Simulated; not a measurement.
# Se4Ga2Cd, a composed functional: a self-consistent calculation at fixed positions

Program: an electronic-structure code (development build), plane waves with its own PAW datasets. The cell matches entry 1537373 of the Crystallography Open Database, at 0.975 times its volume per atom.

## Input

Lengths are in Å, energies in eV and positions fractional. Keys for the starting density, mixing and convergence are left out.

```yaml
crystal:
  lattice:
    - [0.0, 5.695365, 0.0]
    - [5.695365, 0.0, 0.0]
    - [2.847683, 2.847683, -5.320501]
  atoms:
    - { symbol: Se, position: [0.39, 0.38, 0.74] }
    - { symbol: Se, position: [0.62, 0.13, 0.26] }
    - { symbol: Se, position: [0.87, 0.88, 0.74] }
    - { symbol: Se, position: [0.12, 0.61, 0.26] }
    - { symbol: Ga, position: [0.75, 0.25, 0.5] }
    - { symbol: Ga, position: [0.5, 0.5, 0.0] }
    - { symbol: Cd, position: [0.0, 0.0, 0.0] }
kpoints:
  mp_grid: { grid: [2, 2, 2], shift: [0, 0, 0] }
magnetization:
  spin_polarized: false
scf:
  occupations: { method: fermi_dirac }
hamiltonian:
  pseudopotentials: { kind: paw }
  xc:
    exchange: hjs_pbesol
    correlation: pbesol
    exx: { coeff: 0.325, omega: 0.224 }
basis:
  ecutwfc: 420
```

## Result

The hybrid ran on the mesh above. Its free energy and density were then corrected to a 4×4×4 mesh, by adding the change that a PBEsol run showed between the two meshes.

- Free energy: -37505.8319 eV per cell, -5357.9760 eV per atom (its zero depends on the PAW datasets)
- Valence electrons: 110
- k-points at the start of the run: 4
- Spin: not polarised

Electrons near each atom are the smooth valence density's integral over a sphere (radii in Å: Se 1.40, Ga 1.40, Cd 1.40). The spheres may overlap, only waves up to 11 Å⁻¹ are summed, and the values aren't ionic charges.

| Atom | Electrons |
|---|---|
| Se 1 | 15.20 |
| Se 2 | 15.20 |
| Se 3 | 15.20 |
| Se 4 | 15.20 |
| Ga 5 | 12.30 |
| Ga 6 | 12.13 |
| Cd 7 | 19.02 |

Long-wave Fourier components of the smooth valence density, as its integral over the cell times exp(-iG·r), in electrons:

| h k l | d, Å | Re | Im |
|---|---|---|---|
| 0 0 1 | 5.321 | 13.7 | 0.00 |
| 0 1 0 | 5.021 | 4.77 | -12.2 |
| 1 0 0 | 5.021 | 4.77 | 12.2 |
| 0 1 1 | 5.021 | 4.77 | 12.2 |
| 1 0 1 | 5.021 | 4.77 | -12.2 |
| 1 -1 0 | 4.027 | 15.5 | 0.00 |
| 1 1 1 | 4.027 | 15.5 | 0.00 |
| 1 -1 1 | 3.211 | 32.8 | 45.4 |
| 1 -1 -1 | 3.211 | 32.8 | -45.4 |
| 1 1 0 | 3.211 | 32.8 | 45.4 |
| 1 1 2 | 3.211 | 32.8 | -45.4 |
| 0 1 -1 | 3.011 | 5.56 | 8.00 |
| 1 0 -1 | 3.011 | 5.56 | -8.00 |
| 0 1 2 | 3.011 | 5.56 | -8.00 |

This state isn't known to be the ground state.
